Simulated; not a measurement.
# SeTb, r2SCAN: a self-consistent calculation at fixed positions

Program: an electronic-structure code (development build), plane waves with its own PAW datasets. The cell is a known structure type with other elements put in, at an estimated volume. It was generated, and needn't be a real material.

## Input

Lengths are in Å, energies in eV and positions fractional. Keys for the starting density, mixing and convergence are left out.

```yaml
crystal:
  lattice:
    - [0.0, 2.940921, 2.940921]
    - [2.940921, 0.0, 2.940921]
    - [2.940921, 2.940921, 0.0]
  atoms:
    - { symbol: Se, position: [0.5, 0.5, 0.5] }
    - { symbol: Tb, position: [0.0, 0.0, 0.0] }
kpoints:
  mp_grid: { grid: [5, 5, 5], shift: [0.0, 0.0, 0.0] }
magnetization:
  spin_polarized: false
scf:
  occupations: { method: fermi_dirac }
  lower_state_search: standard
hamiltonian:
  pseudopotentials: { kind: paw }
  xc: r2scan
basis:
  ecutwfc: 500
```

## Result

- Free energy: -15433.9496 eV per cell, -7716.9748 eV per atom (its zero depends on the PAW datasets)
- Energy extrapolated to zero smearing: -15433.8608 eV per cell
- Valence electrons: 35
- k-points at the start of the run: 63 (the crystal's symmetry wasn't imposed)
- Spin: not polarised

Electrons near each atom are the smooth valence density's integral over a sphere (radii in Å: Se 1.40, Tb 1.40). The spheres may overlap, only waves up to 11 Å⁻¹ are summed, and the values aren't ionic charges.

| Atom | Electrons |
|---|---|
| Se 1 | 15.23 |
| Tb 2 | 16.86 |

Long-wave Fourier components of the smooth valence density, as its integral over the cell times exp(-iG·r), in electrons:

| h k l | d, Å | Re | Im |
|---|---|---|---|
| 0 0 1 | 3.396 | 0.88 | 0.00 |
| 0 1 0 | 3.396 | 0.88 | 0.00 |
| 1 0 0 | 3.396 | 0.88 | 0.00 |
| 1 1 1 | 3.396 | 0.88 | 0.00 |
| 0 1 1 | 2.941 | 22.3 | 0.00 |
| 1 0 1 | 2.941 | 22.3 | 0.00 |
| 1 1 0 | 2.941 | 22.3 | 0.00 |
| 1 2 1 | 2.079 | 16.2 | 0.00 |
| 2 1 1 | 2.079 | 16.2 | 0.00 |
| 0 1 -1 | 2.079 | 16.2 | 0.00 |
| 1 0 -1 | 2.079 | 16.2 | 0.00 |
| 1 1 2 | 2.079 | 16.2 | 0.00 |
| 1 -1 0 | 2.079 | 16.2 | 0.00 |
| 0 1 2 | 1.773 | -0.29 | 0.00 |

This state isn't known to be the ground state.
